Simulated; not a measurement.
# Fe2P2Na2O10, a composed functional: a self-consistent calculation at fixed positions

Program: an electronic-structure code (development build), plane waves with its own PAW datasets. The cell is a known structure type with other elements put in, at an estimated volume. It was generated, and needn't be a real material.

## Input

Lengths are in Å, energies in eV and positions fractional. Keys for the starting density, mixing and convergence are left out.

```yaml
crystal:
  lattice:
    - [6.57511985, 0.0, 0.0]
    - [0.0, 8.52330719, 0.0]
    - [-3.05807158, 0.0, 6.48785634]
  atoms:
    - { symbol: Fe, position: [0.7464, 0.2617, 0.0285] }
    - { symbol: Fe, position: [0.2536, 0.7617, 0.9715] }
    - { symbol: P, position: [0.2495, 0.4344, 0.2487] }
    - { symbol: P, position: [0.7505, 0.9344, 0.7513] }
    - { symbol: Na, position: [0.2473, 0.4129, 0.7167] }
    - { symbol: Na, position: [0.7527, 0.9129, 0.2833] }
    - { symbol: O, position: [0.7486, 0.1793, 0.7472] }
    - { symbol: O, position: [0.2514, 0.6793, 0.2528] }
    - { symbol: O, position: [0.8479, 0.0392, 0.1301] }
    - { symbol: O, position: [0.1521, 0.5392, 0.8699] }
    - { symbol: O, position: [0.0612, 0.3282, 0.0919] }
    - { symbol: O, position: [0.9388, 0.8282, 0.9081] }
    - { symbol: O, position: [0.6439, 0.463, 0.8664] }
    - { symbol: O, position: [0.3561, 0.963, 0.1336] }
    - { symbol: O, position: [0.4282, 0.1793, 0.8994] }
    - { symbol: O, position: [0.5718, 0.6793, 0.1006] }
kpoints:
  mp_grid: { grid: [3, 2, 3], shift: [0.0, 0.0, 0.5] }
magnetization:
  spin_polarized: false
scf:
  occupations: { method: gaussian, width: 0.0127 }
  lower_state_search: "off"
hamiltonian:
  pseudopotentials: { kind: paw }
  xc: { exchange: { slater: 0.58, pbe: 0.42 }, correlation: pbe }
basis:
  ecutwfc: 420
```

## Result

- Free energy: -18782.6312 eV per cell, -1173.9144 eV per atom (its zero depends on the PAW datasets)
- Energy extrapolated to zero smearing: -18782.6297 eV per cell
- Valence electrons: 120
- k-points at the start of the run: 10
- Spin: not polarised

Electrons near each atom are the smooth valence density's integral over a sphere (radii in Å: Fe 1.40, P 1.39, Na 1.40, O 0.95). The spheres may overlap, only waves up to 11 Å⁻¹ are summed, and the values aren't ionic charges.

| Atom | Electrons |
|---|---|
| Fe 1 | 15.58 |
| Fe 2 | 15.58 |
| P 3 | 5.13 |
| P 4 | 5.13 |
| Na 5 | 8.75 |
| Na 6 | 8.75 |
| O 7 | 5.32 |
| O 8 | 5.32 |
| O 9 | 5.40 |
| O 10 | 5.40 |
| O 11 | 5.71 |
| O 12 | 5.71 |
| O 13 | 5.25 |
| O 14 | 5.25 |
| O 15 | 5.27 |
| O 16 | 5.27 |

Long-wave Fourier components of the smooth valence density, as its integral over the cell times exp(-iG·r), in electrons:

| h k l | d, Å | Re | Im |
|---|---|---|---|
| 0 0 1 | 6.488 | 59.4 | 0.00 |
| 1 0 0 | 5.947 | -0.86 | 0.00 |
| 1 0 -1 | 5.780 | -3.23 | 0.00 |
| 0 1 1 | 5.162 | 11.0 | -12.4 |
| 0 1 -1 | 5.162 | -11.0 | 12.4 |
| 1 1 0 | 4.878 | 22.6 | 21.6 |
| 1 -1 0 | 4.878 | -22.6 | 21.6 |
| 1 1 -1 | 4.784 | 36.4 | -4.46 |
| 1 -1 -1 | 4.784 | -36.4 | -4.46 |
| 0 2 0 | 4.262 | -15.6 | 12.9 |
| 1 0 1 | 3.673 | 4.65 | 0.00 |
| 0 2 1 | 3.562 | -22.7 | 1.45 |
| 0 2 -1 | 3.562 | -22.7 | 1.45 |
| 1 0 -2 | 3.556 | -4.00 | 0.00 |

This state isn't known to be the ground state.
